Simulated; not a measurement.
# Cs2Mn2P2F2, PBE +U: a self-consistent calculation at fixed positions

Program: an electronic-structure code (development build), plane waves with its own PAW datasets. The cell is a known structure type with other elements put in, then strained and with its atoms displaced. It was generated, and needn't be a real material.

## Input

Lengths are in Å, energies in eV and positions fractional. Keys for the starting density, mixing and convergence are left out.

```yaml
crystal:
  lattice:
    - [4.53558, 0.023119, 0.016255]
    - [0.023119, 4.457098, -0.050485]
    - [0.036965, -0.114806, 10.151916]
  atoms:
    - { symbol: Cs, position: [0.260754, 0.197052, 0.344993] }
    - { symbol: Cs, position: [0.772487, 0.777274, 0.679095] }
    - { symbol: Mn, position: [0.221593, 0.724578, 0.978972] }
    - { symbol: Mn, position: [0.775978, 0.22969, 0.017413] }
    - { symbol: P, position: [0.739258, 0.795023, 0.177559] }
    - { symbol: P, position: [0.30287, 0.174461, 0.85679] }
    - { symbol: F, position: [0.238813, 0.786863, 0.490105] }
    - { symbol: F, position: [0.735362, 0.285638, 0.507571] }
kpoints:
  mp_grid: { grid: [4, 4, 2], shift: [0.5, 0.5, 0.0] }
magnetization:
  spin_polarized: true
scf:
  occupations: { method: fermi_dirac }
hamiltonian:
  pseudopotentials: { kind: paw }
  xc: pbe
  hubbard:
    projectors: all-electron-ortho-atomic
    sites: [{ species: Mn, l: d, u_eff: 3.85 }]
basis:
  ecutwfc: 420
```

## Result

- Free energy: -22265.4057 eV per cell, -2783.1757 eV per atom (its zero depends on the PAW datasets)
- Energy extrapolated to zero smearing: -22265.3490 eV per cell
- Valence electrons: 72
- k-points at the start of the run: 16
- Spin: collinear
- Total spin moment of the cell: about 8.0 μB

Electrons near each atom are the smooth valence density's integral over a sphere (radii in Å: Cs 1.40, Mn 1.40, P 1.39, F 0.96). The spheres may overlap, only waves up to 11 Å⁻¹ are summed, and the values aren't ionic charges. The spin moments are the program's own, from other spheres that don't overlap.

| Atom | Electrons | Spin moment, μB |
|---|---|---|
| Cs 1 | 6.73 | -0.03 |
| Cs 2 | 6.70 | 0.00 |
| Mn 3 | 13.81 | 4.27 |
| Mn 4 | 13.76 | 4.37 |
| P 5 | 4.09 | -0.53 |
| P 6 | 4.33 | -0.28 |
| F 7 | 6.66 | -0.08 |
| F 8 | 6.63 | -0.08 |

Long-wave Fourier components of the smooth valence density, as its integral over the cell times exp(-iG·r), in electrons:

| h k l | d, Å | Re | Im |
|---|---|---|---|
| 0 0 1 | 10.150 | 11.4 | 0.28 |
| 0 0 2 | 5.075 | 29.2 | 2.35 |
| 1 0 0 | 4.535 | 3.17 | 0.08 |
| 0 1 0 | 4.456 | 4.65 | 0.25 |
| 1 0 1 | 4.152 | 1.81 | 0.57 |
| 1 0 -1 | 4.129 | 4.89 | -0.07 |
| 0 1 -1 | 4.115 | 5.48 | 0.83 |
| 0 1 1 | 4.046 | -6.11 | -0.73 |
| 1 0 2 | 3.394 | 20.2 | -2.66 |
| 0 1 -2 | 3.387 | -5.03 | -2.68 |
| 0 0 3 | 3.383 | 11.9 | 0.20 |
| 1 0 -2 | 3.369 | -13.1 | -0.60 |
| 0 1 2 | 3.311 | 1.39 | -1.33 |
| 1 1 0 | 3.195 | 21.6 | 1.77 |

This state isn't known to be the ground state.
